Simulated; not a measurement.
# Os4Se8, r2SCAN: a self-consistent calculation at fixed positions

Program: an electronic-structure code (development build), plane waves with its own PAW datasets. The cell is a crystal's, with a point defect. It was generated, and needn't be a real material. It carries a charge of +1 e.

## Input

Lengths are in Å, energies in eV and positions fractional. Keys for the starting density, mixing and convergence are left out.

```yaml
crystal:
  lattice:
    - [5.771872, 0.247981, 0.073781]
    - [0.247981, 5.87369, -0.047131]
    - [0.073781, -0.047131, 6.19894]
  atoms:
    - { symbol: Os, position: [0.000279, 0.998916, 0.005586] }
    - { symbol: Os, position: [0.504739, 0.990635, 0.502225] }
    - { symbol: Os, position: [0.497715, 0.488547, 0.998752] }
    - { symbol: Se, position: [0.989031, 0.500305, 0.491511] }
    - { symbol: Se, position: [0.381805, 0.375428, 0.389677] }
    - { symbol: Se, position: [0.110725, 0.620918, 0.889805] }
    - { symbol: Se, position: [0.879765, 0.110657, 0.617299] }
    - { symbol: Se, position: [0.631242, 0.881502, 0.100777] }
    - { symbol: Se, position: [0.610245, 0.62974, 0.630294] }
    - { symbol: Os, position: [0.870987, 0.374438, 0.127821] }
    - { symbol: Se, position: [0.116874, 0.875049, 0.37627] }
    - { symbol: Se, position: [0.363992, 0.132679, 0.864582] }
kpoints:
  mp_grid: { grid: [3, 3, 3], shift: [0.5, 0.0, 0.5] }
magnetization:
  spin_polarized: false
scf:
  occupations: { method: fermi_dirac }
  lower_state_search: "off"
hamiltonian:
  pseudopotentials: { kind: paw }
  xc: r2scan
total_charge: 1
basis:
  ecutwfc: 500
```

## Result

- Free energy: -89426.7744 eV per cell, -7452.2312 eV per atom (its zero depends on the PAW datasets)
- Energy extrapolated to zero smearing: -89426.6875 eV per cell
- Valence electrons: 191
- k-points at the start of the run: 14
- Spin: not polarised

Electrons near each atom are the smooth valence density's integral over a sphere (radii in Å: Os 1.40, Se 1.40). The spheres may overlap, only waves up to 11 Å⁻¹ are summed, and the values aren't ionic charges.

| Atom | Electrons |
|---|---|
| Os 1 | 15.25 |
| Os 2 | 15.12 |
| Os 3 | 15.11 |
| Se 4 | 15.35 |
| Se 5 | 15.24 |
| Se 6 | 15.40 |
| Se 7 | 15.21 |
| Se 8 | 15.25 |
| Se 9 | 15.36 |
| Os 10 | 15.02 |
| Se 11 | 15.23 |
| Se 12 | 15.32 |

Long-wave Fourier components of the smooth valence density, as the integral over the cell of the density times exp(-iG·r), in electrons:

| h k l | d, Å | Re | Im |
|---|---|---|---|
| 0 0 1 | 6.197 | -0.37 | 1.45 |
| 0 1 0 | 5.857 | 0.72 | 0.44 |
| 1 0 0 | 5.755 | 1.26 | 1.32 |
| 0 1 -1 | 4.294 | 0.67 | -0.50 |
| 1 1 0 | 4.292 | -0.75 | 3.02 |
| 1 0 1 | 4.272 | 1.03 | -3.58 |
| 0 1 1 | 4.220 | 0.44 | 1.35 |
| 1 0 -1 | 4.164 | -0.74 | 3.69 |
| 1 -1 0 | 3.940 | 3.47 | -0.62 |
| 1 1 1 | 3.539 | 8.79 | -0.49 |
| 1 1 -1 | 3.518 | 5.18 | 5.46 |
| 1 -1 1 | 3.370 | 7.23 | 1.92 |
| 1 -1 -1 | 3.282 | 9.60 | -3.07 |
| 0 0 2 | 3.098 | 45.3 | 2.21 |

This state isn't known to be the ground state.
